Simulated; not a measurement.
# Cl12Hf2Fe2, revPBE: a self-consistent calculation at fixed positions

Program: an electronic-structure code (development build), plane waves with its own PAW datasets. The cell is strained, with displaced atoms. It was generated, and needn't be a real material.

## Input

Lengths are in Å, energies in eV and positions fractional. Keys for the starting density, mixing and convergence are left out.

```yaml
crystal:
  lattice:
    - [3.160375, 5.482366, -0.092417]
    - [-3.037609, 5.411486, -0.228859]
    - [0.256162, -0.348243, 12.122787]
  atoms:
    - { symbol: Cl, position: [0.340389, 0.995146, 0.626645] }
    - { symbol: Cl, position: [0.686652, 0.357368, 0.623054] }
    - { symbol: Cl, position: [0.96416, 0.697138, 0.631227] }
    - { symbol: Cl, position: [0.706901, 0.98573, 0.867456] }
    - { symbol: Cl, position: [0.970198, 0.347114, 0.867919] }
    - { symbol: Cl, position: [0.323253, 0.686724, 0.87037] }
    - { symbol: Cl, position: [0.689098, 0.99867, 0.368337] }
    - { symbol: Cl, position: [0.310582, 0.648423, 0.365863] }
    - { symbol: Cl, position: [0.022723, 0.299244, 0.376305] }
    - { symbol: Cl, position: [0.312459, 0.006201, 0.126546] }
    - { symbol: Cl, position: [0.010767, 0.659879, 0.123121] }
    - { symbol: Cl, position: [0.660772, 0.318847, 0.134514] }
    - { symbol: Hf, position: [0.667633, 0.677584, 0.753871] }
    - { symbol: Hf, position: [0.332881, 0.327313, 0.25203] }
    - { symbol: Fe, position: [0.001479, 0.976402, 0.757838] }
    - { symbol: Fe, position: [0.984567, 0.00585, 0.249919] }
kpoints:
  mp_grid: { grid: [4, 4, 2], shift: [0.5, 0.5, 0.5] }
magnetization:
  spin_polarized: false
scf:
  occupations: { method: fermi_dirac }
  lower_state_search: "off"
hamiltonian:
  pseudopotentials: { kind: paw }
  xc: revpbe
basis:
  ecutwfc: 420
```

## Result

- Free energy: -53433.5495 eV per cell, -3339.5968 eV per atom (its zero depends on the PAW datasets)
- Energy extrapolated to zero smearing: -53433.4830 eV per cell
- Valence electrons: 168
- k-points at the start of the run: 16
- Spin: not polarised

Electrons near each atom are the smooth valence density's integral over a sphere (radii in Å: Cl 1.28, Hf 1.40, Fe 1.40). The spheres may overlap, only waves up to 11 Å⁻¹ are summed, and the values aren't ionic charges.

| Atom | Electrons |
|---|---|
| Cl 1 | 6.19 |
| Cl 2 | 6.24 |
| Cl 3 | 6.26 |
| Cl 4 | 6.31 |
| Cl 5 | 6.25 |
| Cl 6 | 6.22 |
| Cl 7 | 6.21 |
| Cl 8 | 6.30 |
| Cl 9 | 6.22 |
| Cl 10 | 6.23 |
| Cl 11 | 6.20 |
| Cl 12 | 6.22 |
| Hf 13 | 23.90 |
| Hf 14 | 23.85 |
| Fe 15 | 15.36 |
| Fe 16 | 15.27 |

Long-wave Fourier components of the smooth valence density, as its integral over the cell times exp(-iG·r), in electrons:

| h k l | d, Å | Re | Im |
|---|---|---|---|
| 0 0 1 | 12.098 | 0.80 | 0.03 |
| 0 0 2 | 6.049 | -78.2 | 2.90 |
| 1 0 0 | 5.439 | 9.71 | 2.80 |
| 1 1 0 | 5.439 | 5.85 | 3.49 |
| 0 1 0 | 5.325 | 9.10 | 2.66 |
| 1 1 -1 | 5.074 | -36.8 | 1.73 |
| 0 1 -1 | 4.999 | 44.2 | 1.44 |
| 1 0 1 | 4.978 | -38.4 | 0.69 |
| 1 0 -1 | 4.944 | 40.2 | -0.52 |
| 1 1 1 | 4.855 | 39.0 | -1.52 |
| 0 1 1 | 4.758 | -42.9 | 1.87 |
| 1 1 -2 | 4.168 | -2.26 | -6.07 |
| 0 1 -2 | 4.137 | -7.26 | -2.78 |
| 1 0 2 | 4.064 | -5.70 | 0.80 |

This state isn't known to be the ground state.
